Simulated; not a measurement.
# GaMn3N, r2SCAN: a self-consistent calculation at fixed positions

Program: an electronic-structure code (development build), plane waves with its own PAW datasets. The cell is disordered. It was generated, and needn't be a real material.

## Input

Lengths are in Å, energies in eV and positions fractional. Keys for the starting density, mixing and convergence are left out.

```yaml
crystal:
  lattice:
    - [4.180855, 0.194648, 0.481067]
    - [-0.018022, 3.463368, 0.159048]
    - [-1.308306, -0.304297, 4.411706]
  atoms:
    - { symbol: Ga, position: [0.137299, 0.660729, 0.601052] }
    - { symbol: Mn, position: [0.75221, 0.179377, 0.709246] }
    - { symbol: Mn, position: [0.294842, 0.189434, 0.99903] }
    - { symbol: Mn, position: [0.589277, 0.679474, 0.328647] }
    - { symbol: "N", position: [0.563758, 0.694243, 0.871746] }
kpoints:
  mp_grid: { grid: [4, 5, 4], shift: [0.5, 0.5, 0.0] }
magnetization:
  spin_polarized: false
scf:
  occupations: { method: fermi_dirac }
  lower_state_search: "off"
hamiltonian:
  pseudopotentials: { kind: paw }
  xc: r2scan
basis:
  ecutwfc: 500
```

## Result

- Free energy: -15881.9876 eV per cell, -3176.3975 eV per atom (its zero depends on the PAW datasets)
- Energy extrapolated to zero smearing: -15881.8633 eV per cell
- Valence electrons: 63
- k-points at the start of the run: 40
- Spin: not polarised

Electrons near each atom are the smooth valence density's integral over a sphere (radii in Å: Ga 1.40, Mn 1.40, N 1.02). The spheres may overlap, only waves up to 11 Å⁻¹ are summed, and the values aren't ionic charges.

| Atom | Electrons |
|---|---|
| Ga 1 | 12.56 |
| Mn 2 | 14.89 |
| Mn 3 | 14.67 |
| Mn 4 | 14.74 |
| N 5 | 4.85 |

Long-wave Fourier components of the smooth valence density, as the integral over the cell of the density times exp(-iG·r), in electrons:

| h k l | d, Å | Re | Im |
|---|---|---|---|
| 0 0 1 | 4.540 | -2.51 | 10.6 |
| 1 0 0 | 4.144 | -10.3 | 0.56 |
| 0 1 0 | 3.463 | -2.23 | 1.22 |
| 1 0 -1 | 3.367 | -3.86 | -19.2 |
| 1 0 1 | 2.825 | -7.29 | 0.56 |
| 0 1 -1 | 2.770 | -2.55 | -19.3 |
| 0 1 1 | 2.737 | 17.6 | -10.6 |
| 1 1 0 | 2.716 | 0.41 | -1.41 |
| 1 -1 0 | 2.602 | 0.68 | 4.31 |
| 1 1 -1 | 2.470 | 1.40 | -15.8 |
| 1 -1 -1 | 2.362 | 13.2 | 10.9 |
| 0 0 2 | 2.270 | -1.41 | -1.57 |
| 1 1 1 | 2.212 | -24.5 | 3.95 |
| 1 -1 1 | 2.166 | 11.8 | -22.0 |

This state isn't known to be the ground state. Spin polarisation was switched off, and a magnetic state may lie much lower.
